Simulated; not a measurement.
# HgCl, LDA: a self-consistent calculation at fixed positions

Program: an electronic-structure code (development build), plane waves with its own PAW datasets. The cell is a known structure type with other elements put in, at an estimated volume. It was generated, and needn't be a real material.

## Input

Lengths are in Å, energies in eV and positions fractional. Keys for the starting density, mixing and convergence are left out.

```yaml
crystal:
  lattice:
    - [0.0, 3.090249, 3.090249]
    - [3.090249, 0.0, 3.090249]
    - [3.090249, 3.090249, 0.0]
  atoms:
    - { symbol: Hg, position: [0.0, 0.0, 0.0] }
    - { symbol: Cl, position: [0.25, 0.25, 0.25] }
kpoints:
  mp_grid: { grid: [5, 5, 5], shift: [0.0, 0.0, 0.0] }
magnetization:
  spin_polarized: false
scf:
  occupations: { method: cold, width: 0.0513 }
  lower_state_search: "off"
hamiltonian:
  pseudopotentials: { kind: paw }
  xc: lda
basis:
  ecutwfc: 420
```

## Result

- Free energy: -14566.5369 eV per cell, -7283.2685 eV per atom (its zero depends on the PAW datasets)
- Energy extrapolated to zero smearing: -14566.5362 eV per cell
- Valence electrons: 27
- k-points at the start of the run: 10
- Spin: not polarised

Electrons near each atom are the smooth valence density's integral over a sphere (radii in Å: Hg 1.40, Cl 1.28). The spheres may overlap, only waves up to 11 Å⁻¹ are summed, and the values aren't ionic charges.

| Atom | Electrons |
|---|---|
| Hg 1 | 18.50 |
| Cl 2 | 6.14 |

Long-wave Fourier components of the smooth valence density, as the integral over the cell of the density times exp(-iG·r), in electrons:

| h k l | d, Å | Re | Im |
|---|---|---|---|
| 0 0 1 | 3.568 | 14.1 | -4.25 |
| 0 1 0 | 3.568 | 14.1 | -4.25 |
| 1 0 0 | 3.568 | 14.1 | -4.25 |
| 1 1 1 | 3.568 | 14.1 | 4.25 |
| 0 1 1 | 3.090 | 9.21 | 0.00 |
| 1 0 1 | 3.090 | 9.21 | 0.00 |
| 1 1 0 | 3.090 | 9.21 | 0.00 |
| 0 1 -1 | 2.185 | 10.7 | 0.00 |
| 1 0 -1 | 2.185 | 10.7 | 0.00 |
| 1 1 2 | 2.185 | 10.7 | 0.00 |
| 1 2 1 | 2.185 | 10.7 | 0.00 |
| 1 -1 0 | 2.185 | 10.7 | 0.00 |
| 2 1 1 | 2.185 | 10.7 | 0.00 |
| 0 1 2 | 1.863 | 6.92 | 1.06 |

This state isn't known to be the ground state.
